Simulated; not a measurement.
# Pb2Mg6K2Sb2Li2, PBE: a self-consistent calculation at fixed positions

Program: an electronic-structure code (development build), plane waves with its own PAW datasets. The cell is a stack of two films. It was generated, and needn't be a real material.

## Input

Lengths are in Å, energies in eV and positions fractional. Keys for the starting density, mixing and convergence are left out.

```yaml
crystal:
  lattice:
    - [4.940452, -0.055618, 0.097109]
    - [-2.518392, 4.510163, -0.057204]
    - [0.348957, -0.035889, 18.260186]
  atoms:
    - { symbol: Pb, position: [0.004453, 0.552648, 0.03061] }
    - { symbol: Pb, position: [0.700914, 0.88918, 0.269294] }
    - { symbol: Mg, position: [0.366018, 0.260809, 0.147354] }
    - { symbol: Mg, position: [0.038438, 0.560563, 0.38561] }
    - { symbol: Mg, position: [0.708622, 0.897087, 0.082132] }
    - { symbol: Mg, position: [0.36148, 0.226976, 0.322814] }
    - { symbol: Mg, position: [0.029736, 0.582437, 0.207902] }
    - { symbol: Mg, position: [0.695333, 0.908305, 0.434795] }
    - { symbol: K, position: [0.138554, 0.020997, 0.535936] }
    - { symbol: K, position: [0.119325, 0.019609, 0.790072] }
    - { symbol: Sb, position: [0.804919, 0.378259, 0.666243] }
    - { symbol: Sb, position: [0.473813, 0.710784, 0.921357] }
    - { symbol: Li, position: [0.497401, 0.684973, 0.673379] }
    - { symbol: Li, position: [0.812009, 0.369322, 0.914481] }
kpoints:
  mp_grid: { grid: [4, 4, 1], shift: [0.5, 0.0, 0.5] }
magnetization:
  spin_polarized: false
scf:
  occupations: { method: fermi_dirac }
  lower_state_search: "off"
hamiltonian:
  pseudopotentials: { kind: paw }
  xc: pbe
basis:
  ecutwfc: 420
```

## Result

- Free energy: -51809.3912 eV per cell, -3700.6708 eV per atom (its zero depends on the PAW datasets)
- Energy extrapolated to zero smearing: -51809.2544 eV per cell
- Valence electrons: 142
- k-points at the start of the run: 8
- Spin: not polarised

Electrons near each atom are the smooth valence density's integral over a sphere (radii in Å: Pb 1.40, Mg 1.40, K 1.40, Sb 1.40, Li 1.40). The spheres may overlap, only waves up to 11 Å⁻¹ are summed, and the values aren't ionic charges.

| Atom | Electrons |
|---|---|
| Pb 1 | 12.15 |
| Pb 2 | 12.10 |
| Mg 3 | 8.83 |
| Mg 4 | 8.87 |
| Mg 5 | 8.82 |
| Mg 6 | 8.85 |
| Mg 7 | 8.85 |
| Mg 8 | 8.86 |
| K 9 | 7.86 |
| K 10 | 7.83 |
| Sb 11 | 13.05 |
| Sb 12 | 13.12 |
| Li 13 | 2.54 |
| Li 14 | 2.80 |

Long-wave Fourier components of the smooth valence density, as its integral over the cell times exp(-iG·r), in electrons:

| h k l | d, Å | Re | Im |
|---|---|---|---|
| 0 0 1 | 18.250 | 8.41 | -23.4 |
| 0 0 2 | 9.125 | -3.88 | 0.05 |
| 0 0 3 | 6.083 | 16.0 | -0.84 |
| 0 0 4 | 4.562 | -5.92 | 8.86 |
| 0 1 0 | 4.481 | -3.10 | 11.9 |
| 1 -1 0 | 4.365 | -5.30 | 6.22 |
| 0 1 -1 | 4.356 | -16.8 | 15.0 |
| 0 1 1 | 4.349 | -6.66 | 9.23 |
| 1 0 0 | 4.285 | 7.59 | 10.5 |
| 1 -1 1 | 4.280 | 2.17 | 5.28 |
| 1 -1 -1 | 4.211 | -7.84 | 13.1 |
| 1 0 1 | 4.201 | -7.55 | -1.58 |
| 1 0 -1 | 4.142 | -5.97 | -4.25 |
| 0 1 -2 | 4.028 | 13.1 | 7.31 |

This state isn't known to be the ground state.
